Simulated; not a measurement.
# H2Hf, r2SCAN: a self-consistent calculation at fixed positions

Program: an electronic-structure code (development build), plane waves with its own PAW datasets. The cell is strained, with displaced atoms. It was generated, and needn't be a real material.

## Input

Lengths are in Å, energies in eV and positions fractional. Keys for the starting density, mixing and convergence are left out.

```yaml
crystal:
  lattice:
    - [-1.766329, 1.753112, 2.229604]
    - [1.773511, -1.761913, 2.242351]
    - [1.768619, 1.764203, -2.236623]
  atoms:
    - { symbol: H, position: [0.909331, 0.385729, 0.518808] }
    - { symbol: H, position: [0.303806, 0.798263, 0.623349] }
    - { symbol: Hf, position: [0.985898, 0.076512, 0.027961] }
kpoints:
  mp_grid: { grid: [6, 6, 7], shift: [0.0, 0.0, 0.5] }
magnetization:
  spin_polarized: false
scf:
  occupations: { method: fermi_dirac, width: 0.0472 }
  lower_state_search: "off"
hamiltonian:
  pseudopotentials: { kind: paw }
  xc: r2scan
basis:
  ecutwfc: 500
```

## Result

- Free energy: -15765.2805 eV per cell, -5255.0935 eV per atom (its zero depends on the PAW datasets)
- Energy extrapolated to zero smearing: -15765.2776 eV per cell
- Valence electrons: 28
- k-points at the start of the run: 128
- Spin: not polarised

Electrons near each atom are the smooth valence density's integral over a sphere (radii in Å: H 0.66, Hf 1.40). The spheres may overlap, only waves up to 11 Å⁻¹ are summed, and the values aren't ionic charges.

| Atom | Electrons |
|---|---|
| H 1 | 0.79 |
| H 2 | 0.74 |
| Hf 3 | 24.14 |

Long-wave Fourier components of the smooth valence density, as its integral over the cell times exp(-iG·r), in electrons:

| h k l | d, Å | Re | Im |
|---|---|---|---|
| 0 1 0 | 2.781 | 14.3 | -7.43 |
| 1 0 -1 | 2.772 | 15.0 | 4.49 |
| 0 1 -1 | 2.770 | 16.4 | -5.04 |
| 1 0 0 | 2.759 | 16.6 | 1.24 |
| 0 0 1 | 2.498 | 13.9 | -2.17 |
| 1 -1 0 | 2.494 | 11.6 | 8.30 |
| 1 1 -1 | 2.236 | 13.0 | -2.45 |
| 1 -1 -1 | 1.771 | 8.34 | 7.23 |
| 1 -1 1 | 1.759 | 10.2 | 3.54 |
| 0 2 -1 | 1.669 | 7.13 | -7.08 |
| 1 1 -2 | 1.666 | 9.69 | -0.51 |
| 1 1 0 | 1.665 | 8.97 | -4.23 |
| 2 0 -1 | 1.661 | 9.11 | 2.89 |
| 1 -2 0 | 1.493 | 3.97 | 6.76 |

This state isn't known to be the ground state.
